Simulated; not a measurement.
# Cr4O6, PBEsol: a self-consistent calculation at fixed positions

Program: an electronic-structure code (development build), plane waves with its own PAW datasets. The cell is strained, with displaced atoms. It was generated, and needn't be a real material.

## Input

Lengths are in Å, energies in eV and positions fractional. Keys for the starting density, mixing and convergence are left out.

```yaml
crystal:
  lattice:
    - [5.36954175, -0.10511572, -0.08329639]
    - [2.99373298, 4.4288502, 0.01505629]
    - [2.98491451, 1.63453469, 4.18678842]
  atoms:
    - { symbol: Cr, position: [0.08669461, 0.11190788, 0.08183731] }
    - { symbol: Cr, position: [0.39864264, 0.41340921, 0.39587916] }
    - { symbol: Cr, position: [0.88755396, 0.90000858, 0.89595257] }
    - { symbol: Cr, position: [0.58287427, 0.59319118, 0.62800898] }
    - { symbol: O, position: [0.69903272, 0.81169215, 0.24692928] }
    - { symbol: O, position: [0.24218523, 0.70022754, 0.8215551] }
    - { symbol: O, position: [0.80148766, 0.23944784, 0.70187944] }
    - { symbol: O, position: [0.29681819, 0.19135412, 0.74385571] }
    - { symbol: O, position: [0.74951251, 0.29616303, 0.21195967] }
    - { symbol: O, position: [0.19941026, 0.76357023, 0.29300434] }
kpoints:
  mp_grid: { grid: [4, 4, 4], shift: [0.0, 0.0, 0.5] }
magnetization:
  spin_polarized: false
scf:
  occupations: { method: fermi_dirac }
  lower_state_search: "off"
hamiltonian:
  pseudopotentials: { kind: paw }
  xc: pbesol
basis:
  ecutwfc: 420
```

## Result

- Free energy: -16745.3187 eV per cell, -1674.5319 eV per atom (its zero depends on the PAW datasets)
- Energy extrapolated to zero smearing: -16745.1994 eV per cell
- Valence electrons: 92
- k-points at the start of the run: 32
- Spin: not polarised

Electrons near each atom are the smooth valence density's integral over a sphere (radii in Å: Cr 1.40, O 0.95). The spheres may overlap, only waves up to 11 Å⁻¹ are summed, and the values aren't ionic charges.

| Atom | Electrons |
|---|---|
| Cr 1 | 18.31 |
| Cr 2 | 17.92 |
| Cr 3 | 18.25 |
| Cr 4 | 17.34 |
| O 5 | 6.12 |
| O 6 | 6.28 |
| O 7 | 6.45 |
| O 8 | 6.33 |
| O 9 | 6.33 |
| O 10 | 6.36 |

Long-wave Fourier components of the smooth valence density, as its integral over the cell times exp(-iG·r), in electrons:

| h k l | d, Å | Re | Im |
|---|---|---|---|
| 1 1 1 | 4.487 | 0.60 | -1.01 |
| 1 0 0 | 4.255 | -0.27 | 0.34 |
| 0 0 1 | 4.209 | 2.41 | 2.08 |
| 0 1 0 | 4.143 | 0.22 | -0.32 |
| 0 1 1 | 3.761 | 21.2 | 0.79 |
| 1 1 0 | 3.674 | 23.6 | 0.78 |
| 1 0 1 | 3.656 | 21.7 | 0.54 |
| 1 1 2 | 2.691 | -35.0 | 0.93 |
| 2 1 1 | 2.681 | -34.5 | -3.60 |
| 1 2 1 | 2.663 | -34.1 | -0.06 |
| 1 0 -1 | 2.595 | 25.3 | 1.45 |
| 1 -1 0 | 2.558 | 24.8 | 3.29 |
| 0 1 -1 | 2.510 | 24.2 | 0.34 |
| 1 2 2 | 2.322 | -0.04 | -4.03 |

This state isn't known to be the ground state.
